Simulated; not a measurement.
# F4K2Ru2, PBE with spin-orbit coupling: a self-consistent calculation at fixed positions

Program: an electronic-structure code (development build), plane waves with its own PAW datasets. The cell is a known structure type with other elements put in, then strained and with its atoms displaced. It was generated, and needn't be a real material.

## Input

Lengths are in Å, energies in eV and positions fractional. Keys for the starting density, mixing and convergence are left out.

```yaml
crystal:
  lattice:
    - [3.949606, 0.019001, -0.05392]
    - [0.019001, 4.160958, -0.082833]
    - [-0.111886, -0.171882, 8.303061]
  atoms:
    - { symbol: F, position: [0.709307, 0.257325, 0.016002] }
    - { symbol: F, position: [0.263175, 0.804933, 0.98806] }
    - { symbol: K, position: [0.268817, 0.239364, 0.647497] }
    - { symbol: K, position: [0.771529, 0.781155, 0.355727] }
    - { symbol: Ru, position: [0.247464, 0.263281, 0.072036], spin: 2, spin_axis: [-0.01347, -0.02069, 0.9997] }
    - { symbol: Ru, position: [0.786114, 0.768579, 0.937618], spin: 2, spin_axis: [-0.01347, -0.02069, 0.9997] }
    - { symbol: F, position: [0.261129, 0.233457, 0.317622] }
    - { symbol: F, position: [0.781447, 0.765975, 0.679775] }
kpoints:
  mp_grid: { grid: [5, 4, 2], shift: [0.0, 0.5, 0.5] }
magnetization:
  noncollinear: true
  spin_orbit: true
scf:
  occupations: { method: fermi_dirac }
hamiltonian:
  pseudopotentials: { kind: paw_fr }
  xc: pbe
basis:
  ecutwfc: 420
```

## Result

- Free energy: -18063.6279 eV per cell, -2257.9535 eV per atom (its zero depends on the PAW datasets)
- Energy extrapolated to zero smearing: -18063.5405 eV per cell
- Valence electrons: 78
- k-points at the start of the run: 40
- Spin: spinor wavefunctions
- Total spin moment of the cell: about (3.6, -0.6, 0.3) μB

Electrons near each atom are the smooth valence density's integral over a sphere (radii in Å: F 0.96, K 1.40, Ru 1.40). The spheres may overlap, only waves up to 11 Å⁻¹ are summed, and the values aren't ionic charges. The spin moments are the program's own, under a smooth weight round each atom that overlaps its neighbours', so an atom can show some of a neighbour's spin and they needn't add up to the total.

| Atom | Electrons | Spin moment (x, y, z), μB |
|---|---|---|
| F 1 | 6.81 | 0.31, -0.05, 0.02 |
| F 2 | 6.83 | 0.32, -0.05, 0.03 |
| K 3 | 7.83 | 0.01, 0.00, 0.00 |
| K 4 | 7.85 | 0.01, 0.00, 0.00 |
| Ru 5 | 15.37 | 1.29, -0.23, 0.12 |
| Ru 6 | 15.22 | 1.34, -0.17, 0.06 |
| F 7 | 6.71 | 0.13, -0.02, 0.01 |
| F 8 | 6.69 | 0.10, -0.01, 0.01 |

Long-wave Fourier components of the smooth valence density, as its integral over the cell times exp(-iG·r), in electrons:

| h k l | d, Å | Re | Im |
|---|---|---|---|
| 0 0 1 | 8.296 | 25.1 | -0.93 |
| 0 1 0 | 4.158 | 5.08 | -0.45 |
| 0 0 2 | 4.148 | 16.5 | -1.36 |
| 1 0 0 | 3.948 | 1.80 | -0.56 |
| 0 1 -1 | 3.779 | 12.4 | -0.67 |
| 0 1 1 | 3.659 | -11.2 | 0.26 |
| 1 0 -1 | 3.603 | 9.77 | -1.59 |
| 1 0 1 | 3.529 | -9.32 | 1.00 |
| 0 1 -2 | 2.998 | 18.0 | -1.43 |
| 1 0 -2 | 2.899 | 12.6 | -0.84 |
| 0 1 2 | 2.879 | -15.8 | 3.18 |
| 1 1 0 | 2.876 | -28.3 | 5.94 |
| 1 -1 0 | 2.851 | 28.6 | -5.06 |
| 1 0 2 | 2.822 | -13.3 | 2.50 |

This state isn't known to be the ground state.
